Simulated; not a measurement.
# Pr2K2Te4, PBE: a self-consistent calculation at fixed positions

Program: an electronic-structure code (development build), plane waves with its own PAW datasets. The cell matches entry 1533751 of the Crystallography Open Database, at 1.031 times its volume per atom.

## Input

Lengths are in Å, energies in eV and positions fractional. Keys for the starting density, mixing and convergence are left out.

```yaml
crystal:
  lattice:
    - [4.64459368, 2.6815651, 16.43266599]
    - [-2.32229684, 1.34078255, 8.21633299]
    - [0.0, -2.68155499, 8.21633299]
  atoms:
    - { symbol: Pr, position: [0.0, 0.0, 0.0], spin: 2.0 }
    - { symbol: Pr, position: [0.5, 0.0, 0.0], spin: 2.0 }
    - { symbol: K, position: [0.25, 0.5, 0.5] }
    - { symbol: K, position: [0.75, 0.5, 0.5] }
    - { symbol: Te, position: [0.130605, 0.26121, 0.26121] }
    - { symbol: Te, position: [0.630605, 0.26121, 0.26121] }
    - { symbol: Te, position: [0.369395, 0.73879, 0.73879] }
    - { symbol: Te, position: [0.869395, 0.73879, 0.73879] }
kpoints:
  mp_grid: { grid: [3, 5, 5], shift: [0.5, 0.0, 0.0] }
magnetization:
  spin_polarized: true
scf:
  occupations: { method: fermi_dirac }
hamiltonian:
  pseudopotentials: { kind: paw }
  xc: pbe
basis:
  ecutwfc: 420
```

## Result

- Free energy: -44875.9110 eV per cell, -5609.4889 eV per atom (its zero depends on the PAW datasets)
- Energy extrapolated to zero smearing: -44875.7486 eV per cell
- Valence electrons: 108
- k-points at the start of the run: 24
- Spin: collinear
- Total spin moment of the cell: about 4.0 μB

Electrons near each atom are the smooth valence density's integral over a sphere (radii in Å: Pr 1.40, K 1.40, Te 1.40). The spheres may overlap, only waves up to 11 Å⁻¹ are summed, and the values aren't ionic charges. The spin moments are the program's own, from other spheres that don't overlap.

| Atom | Electrons | Spin moment, μB |
|---|---|---|
| Pr 1 | 10.33 | 2.11 |
| Pr 2 | 10.33 | 2.11 |
| K 3 | 7.83 | -0.01 |
| K 4 | 7.83 | -0.01 |
| Te 5 | 14.20 | -0.06 |
| Te 6 | 14.20 | -0.06 |
| Te 7 | 14.20 | -0.06 |
| Te 8 | 14.20 | -0.06 |

Long-wave Fourier components of the smooth valence density, as its integral over the cell times exp(-iG·r), in electrons:

| h k l | d, Å | Re | Im |
|---|---|---|---|
| 2 1 1 | 8.216 | 18.9 | 0.00 |
| 4 2 2 | 4.108 | -14.9 | 0.00 |
| 0 0 1 | 3.970 | -0.41 | 0.00 |
| 0 1 0 | 3.970 | -0.41 | 0.00 |
| 2 0 0 | 3.970 | -0.41 | 0.00 |
| 2 1 0 | 3.824 | -18.1 | 0.00 |
| 2 0 1 | 3.824 | -18.1 | 0.00 |
| 0 1 1 | 3.824 | -18.0 | 0.00 |
| 4 1 1 | 3.368 | 63.9 | 0.00 |
| 2 1 2 | 3.368 | 63.9 | 0.00 |
| 2 2 1 | 3.368 | 63.9 | 0.00 |
| 4 1 2 | 3.117 | -12.1 | 0.00 |
| 4 2 1 | 3.117 | -12.1 | 0.00 |
| 2 2 2 | 3.117 | -12.1 | 0.00 |

This state isn't known to be the ground state. An open f shell has many self-consistent states, and a run often ends in a higher one.
